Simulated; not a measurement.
# SrFeO2, r2SCANh: a self-consistent calculation at fixed positions

Program: an electronic-structure code (development build), plane waves with its own PAW datasets. The cell is strained, with displaced atoms. It was generated, and needn't be a real material.

## Input

Lengths are in Å, energies in eV and positions fractional. Keys for the starting density, mixing and convergence are left out.

```yaml
crystal:
  lattice:
    - [3.957801, 0.023823, 0.000325]
    - [0.023823, 3.908893, -0.028635]
    - [0.000283, -0.024931, 3.418128]
  atoms:
    - { symbol: Sr, position: [0.495299, 0.505918, 0.526543], spin: 0.0 }
    - { symbol: Fe, position: [0.974298, 0.028367, 0.007634], spin: 4.0 }
    - { symbol: O, position: [0.507632, 0.996705, 0.982226], spin: 0.0 }
    - { symbol: O, position: [0.025433, 0.465334, 0.987847], spin: 0.0 }
kpoints:
  mp_grid: { grid: [5, 5, 5], shift: [0, 0, 0] }
magnetization:
  spin_polarized: true
scf:
  occupations: { method: fermi_dirac }
hamiltonian:
  pseudopotentials: { kind: paw }
  xc: r2scanh
basis:
  ecutwfc: 500
```

## Result

- Free energy: -9180.1381 eV per cell, -2295.0345 eV per atom (its zero depends on the PAW datasets)
- Energy extrapolated to zero smearing: -9180.1373 eV per cell
- Valence electrons: 38
- k-points at the start of the run: 63
- Spin: collinear
- Total spin moment of the cell: about 4.0 μB

Electrons near each atom are the smooth valence density's integral over a sphere (radii in Å: Sr 1.40, Fe 1.40, O 0.95). The spheres may overlap, only waves up to 11 Å⁻¹ are summed, and the values aren't ionic charges. The spin moments are the program's own, from other spheres that don't overlap.

| Atom | Electrons | Spin moment, μB |
|---|---|---|
| Sr 1 | 8.16 | -0.01 |
| Fe 2 | 16.29 | 3.16 |
| O 3 | 5.78 | 0.18 |
| O 4 | 5.83 | 0.19 |

Long-wave Fourier components of the smooth valence density, as the integral over the cell of the density times exp(-iG·r), in electrons:

| h k l | d, Å | Re | Im |
|---|---|---|---|
| 1 0 0 | 3.958 | 6.43 | 1.32 |
| 0 1 0 | 3.908 | 6.60 | -3.09 |
| 0 0 1 | 3.418 | 16.5 | 1.26 |
| 1 1 0 | 2.798 | 6.45 | -0.36 |
| 1 -1 0 | 2.764 | 6.07 | 5.85 |
| 0 1 -1 | 2.592 | 14.0 | -1.80 |
| 1 0 1 | 2.587 | 14.0 | 0.05 |
| 1 0 -1 | 2.586 | 13.7 | 2.57 |
| 0 1 1 | 2.554 | 13.7 | -3.67 |
| 1 1 -1 | 2.176 | -0.53 | 0.39 |
| 1 -1 1 | 2.160 | -0.75 | 3.74 |
| 1 1 1 | 2.154 | -0.47 | -0.84 |
| 1 -1 -1 | 2.138 | -0.68 | 4.83 |
| 2 0 0 | 1.979 | 16.1 | 1.57 |

This state isn't known to be the ground state. A hybrid can settle in a wrong state on a partly filled d or f shell, so these values are doubtful.
